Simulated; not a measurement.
# H8Sr4, PBE: a self-consistent calculation at fixed positions

Program: an electronic-structure code (development build), plane waves with its own PAW datasets. The cell is a known structure type with other elements put in, then strained and with its atoms displaced. It was generated, and needn't be a real material.

## Input

Lengths are in Å, energies in eV and positions fractional. Keys for the starting density, mixing and convergence are left out.

```yaml
crystal:
  lattice:
    - [6.573944, -0.069266, -0.071232]
    - [-0.042506, 4.078993, 0.045587]
    - [-0.082412, 0.085947, 7.55578]
  atoms:
    - { symbol: H, position: [0.04089, 0.293251, 0.176484] }
    - { symbol: H, position: [0.44998, 0.743546, 0.670172] }
    - { symbol: H, position: [0.54828, 0.211379, 0.337899] }
    - { symbol: H, position: [0.947198, 0.751428, 0.796812] }
    - { symbol: Sr, position: [0.273959, 0.163174, 0.883455] }
    - { symbol: Sr, position: [0.215579, 0.764676, 0.383658] }
    - { symbol: Sr, position: [0.775297, 0.227783, 0.572679] }
    - { symbol: Sr, position: [0.749575, 0.781081, 0.113111] }
    - { symbol: H, position: [0.63819, 0.186496, 0.907383] }
    - { symbol: H, position: [0.84206, 0.771005, 0.446988] }
    - { symbol: H, position: [0.129882, 0.213278, 0.586136] }
    - { symbol: H, position: [0.344327, 0.677433, 0.108329] }
kpoints:
  mp_grid: { grid: [3, 5, 3], shift: [0.5, 0.5, 0.5] }
magnetization:
  spin_polarized: false
scf:
  occupations: { method: fermi_dirac }
  lower_state_search: "off"
hamiltonian:
  pseudopotentials: { kind: paw }
  xc: pbe
basis:
  ecutwfc: 420
```

## Result

- Free energy: -14309.0772 eV per cell, -1192.4231 eV per atom (its zero depends on the PAW datasets)
- Energy extrapolated to zero smearing: -14309.0772 eV per cell
- Valence electrons: 48
- k-points at the start of the run: 23
- Spin: not polarised

Electrons near each atom are the smooth valence density's integral over a sphere (radii in Å: H 0.66, Sr 1.40). The spheres may overlap, only waves up to 11 Å⁻¹ are summed, and the values aren't ionic charges.

| Atom | Electrons |
|---|---|
| H 1 | 0.60 |
| H 2 | 0.60 |
| H 3 | 0.62 |
| H 4 | 0.59 |
| Sr 5 | 7.98 |
| Sr 6 | 8.00 |
| Sr 7 | 8.06 |
| Sr 8 | 7.97 |
| H 9 | 0.64 |
| H 10 | 0.68 |
| H 11 | 0.66 |
| H 12 | 0.64 |

Long-wave Fourier components of the smooth valence density, as the integral over the cell of the density times exp(-iG·r), in electrons:

| h k l | d, Å | Re | Im |
|---|---|---|---|
| 0 0 1 | 7.553 | -1.71 | -1.50 |
| 1 0 0 | 6.572 | 1.78 | 0.31 |
| 1 0 -1 | 5.011 | -4.73 | -0.18 |
| 1 0 1 | 4.906 | -2.14 | -2.14 |
| 0 1 0 | 4.078 | 6.14 | 0.87 |
| 0 0 2 | 3.776 | 5.24 | 0.76 |
| 0 1 1 | 3.622 | 12.9 | 2.94 |
| 0 1 -1 | 3.555 | -9.98 | -0.58 |
| 1 -1 0 | 3.497 | -1.09 | -1.77 |
| 1 1 0 | 3.433 | 0.25 | 0.18 |
| 1 0 -2 | 3.305 | -15.5 | 3.88 |
| 2 0 0 | 3.286 | -17.6 | 0.95 |
| 1 0 2 | 3.244 | 16.2 | 2.25 |
| 1 -1 -1 | 3.211 | 10.8 | -2.21 |

This state isn't known to be the ground state.
